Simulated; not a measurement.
# O6Ti2Tl2, PBE: a self-consistent calculation at fixed positions

Program: an electronic-structure code (development build), plane waves with its own PAW datasets. The cell is a known structure type with other elements put in, at an estimated volume. It was generated, and needn't be a real material.

## Input

Lengths are in Å, energies in eV and positions fractional. Keys for the starting density, mixing and convergence are left out.

```yaml
crystal:
  lattice:
    - [2.782148, 4.818821, 0.0]
    - [-2.782148, 4.818821, 0.0]
    - [-2.782148, 1.60627, 4.691666]
  atoms:
    - { symbol: O, position: [0.665, 0.085, 0.75] }
    - { symbol: O, position: [0.25, 0.915, 0.75] }
    - { symbol: O, position: [0.835, 0.5, 0.75] }
    - { symbol: O, position: [0.75, 0.085, 0.25] }
    - { symbol: O, position: [0.335, 0.915, 0.25] }
    - { symbol: O, position: [0.165, 0.5, 0.25] }
    - { symbol: Ti, position: [0.0, 0.0, 0.0] }
    - { symbol: Ti, position: [0.5, 0.0, 0.5] }
    - { symbol: Tl, position: [0.25, 0.5, 0.75] }
    - { symbol: Tl, position: [0.75, 0.5, 0.25] }
kpoints:
  mp_grid: { grid: [4, 5, 4], shift: [0.0, 0.0, 0.5] }
magnetization:
  spin_polarized: false
scf:
  occupations: { method: gaussian, width: 0.0155 }
  lower_state_search: "off"
hamiltonian:
  pseudopotentials: { kind: paw }
  xc: pbe
total_charge: -1
basis:
  ecutwfc: 420
```

## Result

- Free energy: -31285.4043 eV per cell, -3128.5404 eV per atom (its zero depends on the PAW datasets)
- Energy extrapolated to zero smearing: -31285.4039 eV per cell
- Valence electrons: 87
- k-points at the start of the run: 40
- Spin: not polarised

Electrons near each atom are the smooth valence density's integral over a sphere (radii in Å: O 0.95, Ti 1.40, Tl 1.40). The spheres may overlap, only waves up to 11 Å⁻¹ are summed, and the values aren't ionic charges.

| Atom | Electrons |
|---|---|
| O 1 | 5.67 |
| O 2 | 5.67 |
| O 3 | 5.67 |
| O 4 | 5.67 |
| O 5 | 5.67 |
| O 6 | 5.67 |
| Ti 7 | 11.44 |
| Ti 8 | 11.44 |
| Tl 9 | 11.36 |
| Tl 10 | 11.36 |

Long-wave Fourier components of the smooth valence density, as its integral over the cell times exp(-iG·r), in electrons:

| h k l | d, Å | Re | Im |
|---|---|---|---|
| 0 1 0 | 3.976 | 6.98 | 0.00 |
| 1 0 -1 | 3.976 | 6.98 | 0.00 |
| 1 1 1 | 3.976 | 6.98 | 0.00 |
| 0 1 2 | 2.842 | 20.5 | 0.00 |
| 1 0 1 | 2.842 | 20.5 | 0.00 |
| 1 1 -1 | 2.842 | 20.5 | 0.00 |
| 1 -1 -1 | 2.782 | 15.7 | 0.00 |
| 1 2 1 | 2.782 | 15.7 | 0.00 |
| 2 1 0 | 2.782 | 15.7 | 0.00 |
| 1 2 0 | 2.393 | 14.1 | 0.00 |
| 1 2 2 | 2.393 | -14.1 | 0.00 |
| 1 -1 0 | 2.393 | -14.1 | 0.00 |
| 1 -1 -2 | 2.393 | 14.1 | 0.00 |
| 2 1 1 | 2.393 | 14.1 | 0.00 |

This state isn't known to be the ground state.
